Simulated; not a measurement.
# TbSe, PBE: a self-consistent calculation at fixed positions

Program: an electronic-structure code (development build), plane waves with its own PAW datasets. The cell is a known structure type with other elements put in, then strained and with its atoms displaced. It was generated, and needn't be a real material.

## Input

Lengths are in Å, energies in eV and positions fractional. Keys for the starting density, mixing and convergence are left out.

```yaml
crystal:
  lattice:
    - [0.054585, 3.034458, 2.960559]
    - [2.909854, 0.083033, 2.932111]
    - [2.914253, 3.01041, 0.078633]
  atoms:
    - { symbol: Tb, position: [0.044359, 0.015167, 0.984714] }
    - { symbol: Se, position: [0.39189, 0.608808, 0.478011] }
kpoints:
  mp_grid: { grid: [5, 5, 5], shift: [0.5, 0.5, 0.0] }
magnetization:
  spin_polarized: false
scf:
  occupations: { method: fermi_dirac }
  lower_state_search: "off"
hamiltonian:
  pseudopotentials: { kind: paw }
  xc: pbe
basis:
  ecutwfc: 420
```

## Result

- Free energy: -15411.0968 eV per cell, -7705.5484 eV per atom (its zero depends on the PAW datasets)
- Energy extrapolated to zero smearing: -15410.6917 eV per cell
- Valence electrons: 35
- k-points at the start of the run: 63
- Spin: not polarised

Electrons near each atom are the smooth valence density's integral over a sphere (radii in Å: Tb 1.40, Se 1.40). The spheres may overlap, only waves up to 11 Å⁻¹ are summed, and the values aren't ionic charges.

| Atom | Electrons |
|---|---|
| Tb 1 | 17.05 |
| Se 2 | 15.31 |

Long-wave Fourier components of the smooth valence density, as its integral over the cell times exp(-iG·r), in electrons:

| h k l | d, Å | Re | Im |
|---|---|---|---|
| 1 1 1 | 3.458 | 0.58 | -5.15 |
| 1 0 0 | 3.373 | 3.09 | -10.9 |
| 0 0 1 | 3.337 | 0.97 | -0.40 |
| 0 1 0 | 3.332 | 3.50 | 6.20 |
| 1 0 1 | 2.979 | 18.9 | 5.84 |
| 1 1 0 | 2.905 | 21.3 | -4.21 |
| 0 1 1 | 2.884 | 20.5 | -5.52 |
| 2 1 1 | 2.119 | 12.7 | 1.55 |
| 1 1 2 | 2.093 | 15.9 | 0.69 |
| 1 2 1 | 2.064 | 14.4 | -7.14 |
| 1 -1 0 | 2.052 | 9.53 | 6.32 |
| 0 1 -1 | 2.043 | 13.2 | -7.31 |
| 1 0 -1 | 2.030 | 14.1 | 1.17 |
| 2 1 2 | 1.818 | 2.06 | -8.67 |

This state isn't known to be the ground state.
